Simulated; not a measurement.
# Ba2NdTaO6, PBE: a self-consistent calculation at fixed positions

Program: an electronic-structure code (development build), plane waves with its own PAW datasets. The cell is a known structure type with other elements put in, at an estimated volume. It was generated, and needn't be a real material.

## Input

Lengths are in Å, energies in eV and positions fractional. Keys for the starting density, mixing and convergence are left out.

```yaml
crystal:
  lattice:
    - [0.0, 4.30227324, 4.30227324]
    - [4.30227324, 0.0, 4.30227324]
    - [4.30227324, 4.30227324, 0.0]
  atoms:
    - { symbol: Ba, position: [0.25, 0.25, 0.25] }
    - { symbol: Ba, position: [0.75, 0.75, 0.75] }
    - { symbol: Nd, position: [0.5, 0.5, 0.5] }
    - { symbol: Ta, position: [0.0, 0.0, 0.0] }
    - { symbol: O, position: [0.763, 0.237, 0.237] }
    - { symbol: O, position: [0.237, 0.763, 0.237] }
    - { symbol: O, position: [0.237, 0.763, 0.763] }
    - { symbol: O, position: [0.763, 0.237, 0.763] }
    - { symbol: O, position: [0.237, 0.237, 0.763] }
    - { symbol: O, position: [0.763, 0.763, 0.237] }
kpoints:
  mp_grid: { grid: [4, 4, 4], shift: [0.0, 0.0, 0.0] }
magnetization:
  spin_polarized: true
scf:
  occupations: { method: cold, width: 0.0103 }
hamiltonian:
  pseudopotentials: { kind: paw }
  xc: pbe
basis:
  ecutwfc: 420
```

## Result

- Free energy: -32582.7030 eV per cell, -3258.2703 eV per atom (its zero depends on the PAW datasets)
- Energy extrapolated to zero smearing: -32582.7030 eV per cell
- Valence electrons: 83
- k-points at the start of the run: 8
- Spin: collinear
- Total spin moment of the cell: about 3.0 μB

Electrons near each atom are the smooth valence density's integral over a sphere (radii in Å: Ba 1.40, Nd 1.40, Ta 1.40, O 0.95). The spheres may overlap, only waves up to 11 Å⁻¹ are summed, and the values aren't ionic charges. The spin moments are the program's own, from other spheres that don't overlap.

| Atom | Electrons | Spin moment, μB |
|---|---|---|
| Ba 1 | 7.33 | 0.00 |
| Ba 2 | 7.33 | 0.00 |
| Nd 3 | 11.86 | 2.81 |
| Ta 4 | 11.59 | 0.02 |
| O 5 | 5.70 | -0.01 |
| O 6 | 5.70 | -0.01 |
| O 7 | 5.70 | -0.01 |
| O 8 | 5.70 | -0.01 |
| O 9 | 5.70 | -0.01 |
| O 10 | 5.70 | -0.01 |

Long-wave Fourier components of the smooth valence density, as its integral over the cell times exp(-iG·r), in electrons:

| h k l | d, Å | Re | Im |
|---|---|---|---|
| 0 0 1 | 4.968 | 2.08 | 0.00 |
| 0 1 0 | 4.968 | 2.08 | 0.00 |
| 1 0 0 | 4.968 | 2.08 | 0.00 |
| 1 1 1 | 4.968 | 2.08 | 0.00 |
| 0 1 1 | 4.302 | 17.7 | 0.00 |
| 1 0 1 | 4.302 | 17.7 | 0.00 |
| 1 1 0 | 4.302 | 17.7 | 0.00 |
| 0 1 -1 | 3.042 | 11.3 | 0.00 |
| 1 0 -1 | 3.042 | 11.3 | 0.00 |
| 1 1 2 | 3.042 | 11.3 | 0.00 |
| 1 2 1 | 3.042 | 11.3 | 0.00 |
| 1 -1 0 | 3.042 | 11.3 | 0.00 |
| 2 1 1 | 3.042 | 11.3 | 0.00 |
| 0 1 2 | 2.594 | -0.73 | 0.00 |

This state isn't known to be the ground state. An open f shell has many self-consistent states, and a run often ends in a higher one.
